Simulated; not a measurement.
# MnO2H2Co2Pt4Cr2, PBE: a self-consistent calculation at fixed positions

Program: an electronic-structure code (development build), plane waves with its own PAW datasets. The cell is a stack of two films. It was generated, and needn't be a real material.

## Input

Lengths are in Å, energies in eV and positions fractional. Keys for the starting density, mixing and convergence are left out.

```yaml
crystal:
  lattice:
    - [4.119112, -0.134938, 7.0e-06]
    - [0.115959, -3.666071, -0.015943]
    - [1.9e-05, 0.049882, 11.412997]
  atoms:
    - { symbol: Mn, position: [0.907089, 0.869065, 0.037291] }
    - { symbol: O, position: [0.67392, 0.36047, 0.124003] }
    - { symbol: O, position: [0.149906, 0.8468, 0.213681] }
    - { symbol: H, position: [0.463521, 0.347064, 0.13688] }
    - { symbol: H, position: [0.376605, 0.836322, 0.212061] }
    - { symbol: Co, position: [0.958762, 0.955361, 0.36206] }
    - { symbol: Co, position: [0.017533, 0.938296, 0.699636] }
    - { symbol: Pt, position: [0.500515, 0.928698, 0.533249] }
    - { symbol: Pt, position: [0.519562, 0.937892, 0.869445] }
    - { symbol: Pt, position: [0.523924, 0.464218, 0.36665] }
    - { symbol: Pt, position: [0.523989, 0.439489, 0.70056] }
    - { symbol: Cr, position: [0.019242, 0.465831, 0.531669] }
    - { symbol: Cr, position: [0.007879, 0.479475, 0.874772] }
kpoints:
  mp_grid: { grid: [5, 5, 2], shift: [0.5, 0.0, 0.0] }
magnetization:
  spin_polarized: false
scf:
  occupations: { method: fermi_dirac, width: 0.0198 }
  lower_state_search: "off"
hamiltonian:
  pseudopotentials: { kind: paw }
  xc: pbe
basis:
  ecutwfc: 420
```

## Result

- Free energy: -72158.6945 eV per cell, -5550.6688 eV per atom (its zero depends on the PAW datasets)
- Energy extrapolated to zero smearing: -72158.6838 eV per cell
- Valence electrons: 163
- k-points at the start of the run: 26
- Spin: not polarised

Electrons near each atom are the smooth valence density's integral over a sphere (radii in Å: Mn 1.40, O 0.95, H 0.66, Co 1.39, Pt 1.40, Cr 1.40). The spheres may overlap, only waves up to 11 Å⁻¹ are summed, and the values aren't ionic charges.

| Atom | Electrons |
|---|---|
| Mn 1 | 14.23 |
| O 2 | 5.81 |
| O 3 | 5.83 |
| H 4 | 1.31 |
| H 5 | 1.16 |
| Co 6 | 16.73 |
| Co 7 | 16.59 |
| Pt 8 | 17.12 |
| Pt 9 | 16.99 |
| Pt 10 | 16.94 |
| Pt 11 | 17.09 |
| Cr 12 | 13.30 |
| Cr 13 | 13.27 |

Long-wave Fourier components of the smooth valence density, as its integral over the cell times exp(-iG·r), in electrons:

| h k l | d, Å | Re | Im |
|---|---|---|---|
| 0 0 1 | 11.413 | -21.1 | 20.4 |
| 0 0 2 | 5.706 | 1.37 | 14.0 |
| 1 0 0 | 4.113 | 5.76 | 12.5 |
| 1 0 1 | 3.870 | 12.0 | 1.73 |
| 1 0 -1 | 3.869 | 5.22 | 11.4 |
| 0 0 3 | 3.804 | 8.51 | -8.49 |
| 0 1 0 | 3.660 | 11.6 | 16.9 |
| 0 1 -1 | 3.494 | 4.13 | 5.23 |
| 0 1 1 | 3.477 | 4.69 | 3.69 |
| 1 0 2 | 3.337 | 1.72 | 3.87 |
| 1 0 -2 | 3.336 | 4.65 | 10.2 |
| 0 1 -2 | 3.093 | 2.87 | 5.16 |
| 0 1 2 | 3.069 | 0.58 | 4.06 |
| 0 0 4 | 2.853 | -16.5 | -4.00 |

This state isn't known to be the ground state.
